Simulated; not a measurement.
# BiH3Eu, HSE06: a self-consistent calculation at fixed positions

Program: an electronic-structure code (development build), plane waves with its own PAW datasets. The cell is a known structure type with other elements put in, then strained and with its atoms displaced. It was generated, and needn't be a real material.

## Input

Lengths are in Å, energies in eV and positions fractional. Keys for the starting density, mixing and convergence are left out.

```yaml
crystal:
  lattice:
    - [4.097302, 0.06168, 0.052152]
    - [0.06168, 4.221833, 0.036087]
    - [0.052152, 0.036087, 4.288855]
  atoms:
    - { symbol: Bi, position: [0.002329, 0.007115, 0.041051] }
    - { symbol: H, position: [0.558115, 0.040687, 0.051914] }
    - { symbol: H, position: [0.007783, 0.446916, 0.994788] }
    - { symbol: H, position: [0.961162, 0.987868, 0.462029] }
    - { symbol: Eu, position: [0.493463, 0.4838, 0.548532], spin: 7.0 }
kpoints:
  mp_grid: { grid: [3, 3, 3], shift: [0, 0, 0] }
magnetization:
  spin_polarized: true
scf:
  occupations: { method: fermi_dirac }
hamiltonian:
  pseudopotentials: { kind: paw }
  xc: hse06
basis:
  ecutwfc: 420
```

## Result

The hybrid ran on the mesh above. Its free energy and density were then corrected to a 5×4×4 mesh, by adding the change that a PBE run showed between the two meshes.

- Free energy: -21214.7417 eV per cell, -4242.9483 eV per atom (its zero depends on the PAW datasets)
- Valence electrons: 35
- k-points at the start of the run: 14
- Spin: collinear
- Total spin moment of the cell: about 7.9 μB

Electrons near each atom are the smooth valence density's integral over a sphere (radii in Å: Bi 1.40, H 0.66, Eu 1.40). The spheres may overlap, only waves up to 11 Å⁻¹ are summed, and the values aren't ionic charges. The spin moments are the program's own, from other spheres that don't overlap.

| Atom | Electrons | Spin moment, μB |
|---|---|---|
| Bi 1 | 13.14 | 0.02 |
| H 2 | 0.66 | 0.02 |
| H 3 | 0.64 | -0.01 |
| H 4 | 0.65 | 0.00 |
| Eu 5 | 14.87 | 6.95 |

Long-wave Fourier components of the smooth valence density, as its integral over the cell times exp(-iG·r), in electrons:

| h k l | d, Å | Re | Im |
|---|---|---|---|
| 0 0 1 | 4.287 | -0.78 | 0.66 |
| 0 1 0 | 4.220 | -0.87 | -2.13 |
| 1 0 0 | 4.095 | -0.94 | -0.22 |
| 0 1 1 | 3.033 | 16.6 | -5.18 |
| 1 0 1 | 2.998 | 16.6 | -4.55 |
| 0 1 -1 | 2.983 | 16.0 | 5.48 |
| 1 1 0 | 2.983 | 16.9 | 1.37 |
| 1 0 -1 | 2.926 | 15.8 | 4.97 |
| 1 -1 0 | 2.897 | 16.5 | 0.03 |
| 1 1 1 | 2.483 | -3.49 | -0.64 |
| 1 1 -1 | 2.416 | -2.88 | -2.25 |
| 1 -1 1 | 2.407 | -3.10 | 1.64 |
| 1 -1 -1 | 2.393 | -3.53 | -0.12 |
| 0 0 2 | 2.144 | 11.2 | -6.41 |

This state isn't known to be the ground state.
